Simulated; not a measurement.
# Ir6Sb2O6, r2SCAN: a self-consistent calculation at fixed positions

Program: an electronic-structure code (development build), plane waves with its own PAW datasets. The cell is a known structure type with other elements put in, at an estimated volume. It was generated, and needn't be a real material.

## Input

Lengths are in Å, energies in eV and positions fractional. Keys for the starting density, mixing and convergence are left out.

```yaml
crystal:
  lattice:
    - [0.0, 3.423463, 0.0]
    - [5.829489, -1.711732, 0.0]
    - [-0.86664, 1.711732, -9.178608]
  atoms:
    - { symbol: Ir, position: [0.11969, 0.79598, 0.5566] }
    - { symbol: Ir, position: [0.88031, 0.20402, 0.4434] }
    - { symbol: Ir, position: [0.3433, 0.89338, 0.20678] }
    - { symbol: Ir, position: [0.6567, 0.10662, 0.79322] }
    - { symbol: Ir, position: [0.87231, 0.6449, 0.90028] }
    - { symbol: Ir, position: [0.12769, 0.3551, 0.09972] }
    - { symbol: Sb, position: [0.38102, 0.44304, 0.681] }
    - { symbol: Sb, position: [0.61898, 0.55696, 0.319] }
    - { symbol: O, position: [0.3101, 0.0292, 0.409] }
    - { symbol: O, position: [0.6899, 0.9708, 0.591] }
    - { symbol: O, position: [0.3346, 0.6872, 0.018] }
    - { symbol: O, position: [0.6654, 0.3128, 0.982] }
    - { symbol: O, position: [0.935, 0.069, 0.199] }
    - { symbol: O, position: [0.065, 0.931, 0.801] }
kpoints:
  mp_grid: { grid: [6, 3, 2], shift: [0.5, 0.5, 0.5] }
magnetization:
  spin_polarized: false
scf:
  occupations: { method: fermi_dirac, width: 0.1409 }
  lower_state_search: "off"
hamiltonian:
  pseudopotentials: { kind: paw }
  xc: r2scan
basis:
  ecutwfc: 500
```

## Result

- Free energy: -88082.9776 eV per cell, -6291.6413 eV per atom (its zero depends on the PAW datasets)
- Energy extrapolated to zero smearing: -88082.6924 eV per cell
- Valence electrons: 168
- k-points at the start of the run: 18
- Spin: not polarised

Electrons near each atom are the smooth valence density's integral over a sphere (radii in Å: Ir 1.40, Sb 1.40, O 0.95). The spheres may overlap, only waves up to 11 Å⁻¹ are summed, and the values aren't ionic charges.

| Atom | Electrons |
|---|---|
| Ir 1 | 16.19 |
| Ir 2 | 16.19 |
| Ir 3 | 16.38 |
| Ir 4 | 16.38 |
| Ir 5 | 16.24 |
| Ir 6 | 16.24 |
| Sb 7 | 13.18 |
| Sb 8 | 13.18 |
| O 9 | 5.88 |
| O 10 | 5.88 |
| O 11 | 5.79 |
| O 12 | 5.79 |
| O 13 | 5.80 |
| O 14 | 5.80 |

Long-wave Fourier components of the smooth valence density, as its integral over the cell times exp(-iG·r), in electrons:

| h k l | d, Å | Re | Im |
|---|---|---|---|
| 0 0 1 | 9.179 | -1.83 | 0.00 |
| 0 1 0 | 5.804 | 5.92 | 0.00 |
| 0 1 -1 | 5.128 | -13.6 | 0.00 |
| 0 1 1 | 4.709 | -17.2 | 0.00 |
| 0 0 2 | 4.589 | -3.24 | 0.00 |
| 0 1 -2 | 3.777 | -9.71 | 0.00 |
| 0 1 2 | 3.446 | -8.82 | 0.00 |
| 1 0 0 | 3.247 | 5.34 | 0.00 |
| 1 -1 1 | 3.247 | 5.34 | 0.00 |
| 1 0 1 | 3.217 | -10.6 | 0.00 |
| 1 -1 0 | 3.217 | -10.6 | 0.00 |
| 0 0 3 | 3.059 | -11.0 | 0.00 |
| 1 0 -1 | 2.926 | 11.3 | 0.00 |
| 1 -1 2 | 2.926 | 11.3 | 0.00 |

This state isn't known to be the ground state.
